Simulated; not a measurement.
# Fe2V2O8, a composed functional: a self-consistent calculation at fixed positions

Program: an electronic-structure code (development build), plane waves with its own PAW datasets. The cell is a known structure type with other elements put in, at an estimated volume. It was generated, and needn't be a real material.

## Input

Lengths are in Å, energies in eV and positions fractional. Keys for the starting density, mixing and convergence are left out.

```yaml
crystal:
  lattice:
    - [2.77888563, 4.20581193, 0.0]
    - [2.77888563, -4.20581193, 0.0]
    - [0.0, 0.0, -6.48648327]
  atoms:
    - { symbol: Fe, position: [0.0, 0.0, 0.0] }
    - { symbol: Fe, position: [0.0, 0.0, 0.5] }
    - { symbol: V, position: [0.36038, 0.63962, 0.75] }
    - { symbol: V, position: [0.63962, 0.36038, 0.25] }
    - { symbol: O, position: [0.2474, 0.7526, 0.9586] }
    - { symbol: O, position: [0.7526, 0.2474, 0.4586] }
    - { symbol: O, position: [0.7526, 0.2474, 0.0414] }
    - { symbol: O, position: [0.2474, 0.7526, 0.5414] }
    - { symbol: O, position: [0.7188, 0.7738, 0.75] }
    - { symbol: O, position: [0.2812, 0.2262, 0.25] }
    - { symbol: O, position: [0.7738, 0.7188, 0.25] }
    - { symbol: O, position: [0.2262, 0.2812, 0.75] }
kpoints:
  mp_grid: { grid: [4, 4, 3], shift: [0.0, 0.0, 0.0] }
magnetization:
  spin_polarized: false
scf:
  occupations: { method: fermi_dirac, width: 0.0507 }
  lower_state_search: "off"
hamiltonian:
  pseudopotentials: { kind: paw }
  xc: { exchange: r2scan, correlation: pbe }
total_charge: -2
basis:
  ecutwfc: 500
```

## Result

- Free energy: -19339.7386 eV per cell, -1611.6449 eV per atom (its zero depends on the PAW datasets)
- Energy extrapolated to zero smearing: -19339.7386 eV per cell
- Valence electrons: 108
- k-points at the start of the run: 14
- Spin: not polarised

Electrons near each atom are the smooth valence density's integral over a sphere (radii in Å: Fe 1.40, V 1.40, O 0.95). The spheres may overlap, only waves up to 11 Å⁻¹ are summed, and the values aren't ionic charges.

| Atom | Electrons |
|---|---|
| Fe 1 | 15.50 |
| Fe 2 | 15.50 |
| V 3 | 15.73 |
| V 4 | 15.73 |
| O 5 | 5.81 |
| O 6 | 5.81 |
| O 7 | 5.81 |
| O 8 | 5.81 |
| O 9 | 5.86 |
| O 10 | 5.86 |
| O 11 | 5.86 |
| O 12 | 5.86 |

Long-wave Fourier components of the smooth valence density, as its integral over the cell times exp(-iG·r), in electrons:

| h k l | d, Å | Re | Im |
|---|---|---|---|
| 0 1 0 | 4.637 | 13.8 | 0.00 |
| 1 0 0 | 4.637 | 13.8 | 0.00 |
| 1 -1 0 | 4.206 | 21.2 | 0.00 |
| 0 1 1 | 3.772 | -19.7 | 0.00 |
| 0 1 -1 | 3.772 | 19.7 | 0.00 |
| 1 0 1 | 3.772 | 19.7 | 0.00 |
| 1 0 -1 | 3.772 | -19.7 | 0.00 |
| 1 -1 1 | 3.529 | -24.2 | 0.00 |
| 1 -1 -1 | 3.529 | 24.2 | 0.00 |
| 0 0 2 | 3.243 | 3.87 | 0.00 |
| 1 1 0 | 2.779 | 37.1 | 0.00 |
| 0 1 2 | 2.658 | 31.5 | 0.00 |
| 0 1 -2 | 2.658 | 31.5 | 0.00 |
| 1 0 2 | 2.658 | 31.5 | 0.00 |

This state isn't known to be the ground state.
